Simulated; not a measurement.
# Pt6Cl2, a composed functional: a self-consistent calculation at fixed positions

Program: an electronic-structure code (development build), plane waves with its own PAW datasets. The cell is a known structure type with other elements put in, at an estimated volume. It was generated, and needn't be a real material.

## Input

Lengths are in Å, energies in eV and positions fractional. Keys for the starting density, mixing and convergence are left out.

```yaml
crystal:
  lattice:
    - [0.0, 0.0, 6.320376]
    - [5.089166, -3.603723, 3.160188]
    - [5.089166, 3.603723, -3.160188]
  atoms:
    - { symbol: Pt, position: [0.5, 0.0, 0.5] }
    - { symbol: Pt, position: [0.0, 0.0, 0.5] }
    - { symbol: Pt, position: [0.5, 0.5, 0.0] }
    - { symbol: Pt, position: [0.0, 0.5, 0.0] }
    - { symbol: Cl, position: [0.5, 0.0, 0.0] }
    - { symbol: Pt, position: [0.5, 0.5, 0.5] }
    - { symbol: Pt, position: [0.0, 0.5, 0.5] }
    - { symbol: Cl, position: [0.0, 0.0, 0.0] }
kpoints:
  mp_grid: { grid: [4, 3, 3], shift: [0.0, 0.0, 0.0] }
magnetization:
  spin_polarized: false
scf:
  occupations: { method: fermi_dirac }
  lower_state_search: "off"
hamiltonian:
  pseudopotentials: { kind: paw }
  xc: { exchange: r2scan, correlation: pbe }
basis:
  ecutwfc: 500
```

## Result

- Free energy: -77358.4505 eV per cell, -9669.8063 eV per atom (its zero depends on the PAW datasets)
- Energy extrapolated to zero smearing: -77358.1140 eV per cell
- Valence electrons: 122
- k-points at the start of the run: 14
- Spin: not polarised

Electrons near each atom are the smooth valence density's integral over a sphere (radii in Å: Pt 1.40, Cl 1.28). The spheres may overlap, only waves up to 11 Å⁻¹ are summed, and the values aren't ionic charges.

| Atom | Electrons |
|---|---|
| Pt 1 | 16.38 |
| Pt 2 | 16.38 |
| Pt 3 | 16.38 |
| Pt 4 | 16.38 |
| Cl 5 | 5.98 |
| Pt 6 | 16.40 |
| Pt 7 | 16.40 |
| Cl 8 | 5.98 |

Long-wave Fourier components of the smooth valence density, as its integral over the cell times exp(-iG·r), in electrons:

| h k l | d, Å | Re | Im |
|---|---|---|---|
| 0 0 1 | 5.882 | -19.4 | 0.00 |
| 0 1 0 | 5.882 | -19.4 | 0.00 |
| 0 1 1 | 5.089 | -18.6 | 0.00 |
| 0 1 -1 | 3.604 | -16.3 | 0.00 |
| 2 1 -1 | 3.160 | -15.1 | 0.00 |
| 0 1 2 | 3.070 | -14.8 | 0.00 |
| 0 2 1 | 3.070 | -14.8 | 0.00 |
| 0 0 2 | 2.941 | 70.5 | 0.00 |
| 0 2 0 | 2.941 | 70.5 | 0.00 |
| 2 0 -1 | 2.784 | -14.0 | 0.00 |
| 2 1 0 | 2.784 | -14.0 | 0.00 |
| 2 1 -2 | 2.784 | -14.0 | 0.00 |
| 2 2 -1 | 2.784 | -14.0 | 0.00 |
| 2 0 -2 | 2.685 | 63.9 | 0.00 |

This state isn't known to be the ground state.
